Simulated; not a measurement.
# Pb2Ni3S2, a composed functional: a self-consistent calculation at fixed positions

Program: an electronic-structure code (development build), plane waves with its own PAW datasets. The cell is a slab in vacuum. It was generated, and needn't be a real material.

## Input

Lengths are in Å, energies in eV and positions fractional. Keys for the starting density, mixing and convergence are left out.

```yaml
crystal:
  lattice:
    - [5.504214, 0.0, 0.0]
    - [-0.091758, 5.584195, 0.0]
    - [0.0, 0.0, 15.484878]
  atoms:
    - { symbol: Pb, position: [0.895404, 0.898691, 0.053959] }
    - { symbol: Pb, position: [0.398604, 0.39836, 0.03918] }
    - { symbol: Ni, position: [0.66041, 0.118399, 0.175065], spin: 1.5 }
    - { symbol: Ni, position: [0.155424, 0.11485, 0.175119], spin: -1.5 }
    - { symbol: Ni, position: [0.911036, 0.400289, 0.046628], spin: 1.5 }
    - { symbol: S, position: [0.900188, 0.422031, 0.193727] }
    - { symbol: S, position: [0.41324, 0.783277, 0.152998] }
kpoints:
  mp_grid: { grid: [3, 3, 1], shift: [0.5, 0.5, 0.0] }
magnetization:
  spin_polarized: true
scf:
  occupations: { method: cold, width: 0.0283 }
hamiltonian:
  pseudopotentials: { kind: paw }
  xc:
    exchange: { pbe: { weight: 1.0, kappa: 0.848, mu: 0.1892 } }
    correlation: { pbe: 1.0 }
basis:
  ecutwfc: 420
```

## Result

- Free energy: -42986.8049 eV per cell, -6140.9721 eV per atom (its zero depends on the PAW datasets)
- Energy extrapolated to zero smearing: -42986.8049 eV per cell
- Valence electrons: 94
- k-points at the start of the run: 5
- Spin: collinear, with every site's spin moment under 0.01 μB

Electrons near each atom are the smooth valence density's integral over a sphere (radii in Å: Pb 1.40, Ni 1.38, S 1.32). The spheres may overlap, only waves up to 11 Å⁻¹ are summed, and the values aren't ionic charges.

| Atom | Electrons |
|---|---|
| Pb 1 | 12.01 |
| Pb 2 | 11.95 |
| Ni 3 | 17.66 |
| Ni 4 | 17.51 |
| Ni 5 | 17.48 |
| S 6 | 5.35 |
| S 7 | 5.22 |

Long-wave Fourier components of the smooth valence density, as its integral over the cell times exp(-iG·r), in electrons:

| h k l | d, Å | Re | Im |
|---|---|---|---|
| 0 0 1 | 15.485 | 64.4 | -55.0 |
| 0 0 2 | 7.742 | 8.91 | -59.4 |
| 0 1 0 | 5.584 | 7.83 | -29.2 |
| 1 0 0 | 5.503 | 14.0 | 9.51 |
| 0 1 1 | 5.253 | -22.6 | -32.8 |
| 0 1 -1 | 5.253 | 17.1 | -1.91 |
| 1 0 1 | 5.186 | 16.0 | 2.62 |
| 1 0 -1 | 5.186 | 8.16 | 13.3 |
| 0 0 3 | 5.162 | -16.2 | -23.1 |
| 0 1 2 | 4.529 | -41.3 | -7.54 |
| 0 1 -2 | 4.529 | -3.99 | 15.7 |
| 1 0 2 | 4.486 | 14.1 | -2.52 |
| 1 0 -2 | 4.486 | 3.21 | 12.9 |
| 1 -1 0 | 3.952 | -2.45 | 3.59 |

This state isn't known to be the ground state.
